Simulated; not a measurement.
# RuLa, a composed functional: a self-consistent calculation at fixed positions

Program: an electronic-structure code (development build), plane waves with its own PAW datasets. The cell is a known structure type with other elements put in, then strained and with its atoms displaced. It was generated, and needn't be a real material.

## Input

Lengths are in Å, energies in eV and positions fractional. Keys for the starting density, mixing and convergence are left out.

```yaml
crystal:
  lattice:
    - [3.49113, -0.006492, 0.002485]
    - [-0.006492, 3.493529, -0.004428]
    - [0.002485, -0.004428, 3.476307]
  atoms:
    - { symbol: Ru, position: [0.557477, 0.455599, 0.526865] }
    - { symbol: La, position: [0.061817, 0.001903, 0.997087] }
kpoints:
  mp_grid: { grid: [5, 5, 5], shift: [0.5, 0.5, 0.0] }
magnetization:
  spin_polarized: false
scf:
  occupations: { method: fermi_dirac }
  lower_state_search: "off"
hamiltonian:
  pseudopotentials: { kind: paw }
  xc: { exchange: { rpw86: 0.11, rpbe: 0.89 }, correlation: lyp }
basis:
  ecutwfc: 420
```

## Result

- Free energy: -12146.5152 eV per cell, -6073.2576 eV per atom (its zero depends on the PAW datasets)
- Energy extrapolated to zero smearing: -12146.4927 eV per cell
- Valence electrons: 27
- k-points at the start of the run: 63
- Spin: not polarised

Electrons near each atom are the smooth valence density's integral over a sphere (radii in Å: Ru 1.40, La 1.40). The spheres may overlap, only waves up to 11 Å⁻¹ are summed, and the values aren't ionic charges.

| Atom | Electrons |
|---|---|
| Ru 1 | 15.20 |
| La 2 | 8.51 |

Long-wave Fourier components of the smooth valence density, as its integral over the cell times exp(-iG·r), in electrons:

| h k l | d, Å | Re | Im |
|---|---|---|---|
| 0 1 0 | 3.494 | -5.49 | -3.12 |
| 1 0 0 | 3.491 | -5.59 | 1.96 |
| 0 0 1 | 3.476 | -5.74 | 1.95 |
| 1 -1 0 | 2.474 | 8.87 | -5.74 |
| 0 1 -1 | 2.467 | 9.79 | 3.35 |
| 1 0 1 | 2.465 | 9.30 | -4.96 |
| 1 1 0 | 2.465 | 10.3 | -1.68 |
| 1 0 -1 | 2.462 | 10.2 | -2.56 |
| 0 1 1 | 2.461 | 10.5 | 0.89 |
| 1 -1 1 | 2.018 | -2.63 | 3.71 |
| 1 -1 -1 | 2.013 | -3.82 | 2.08 |
| 1 1 -1 | 2.011 | -4.44 | -1.11 |
| 1 1 1 | 2.010 | -4.26 | 0.89 |
| 0 2 0 | 1.747 | 4.42 | 2.32 |

This state isn't known to be the ground state.
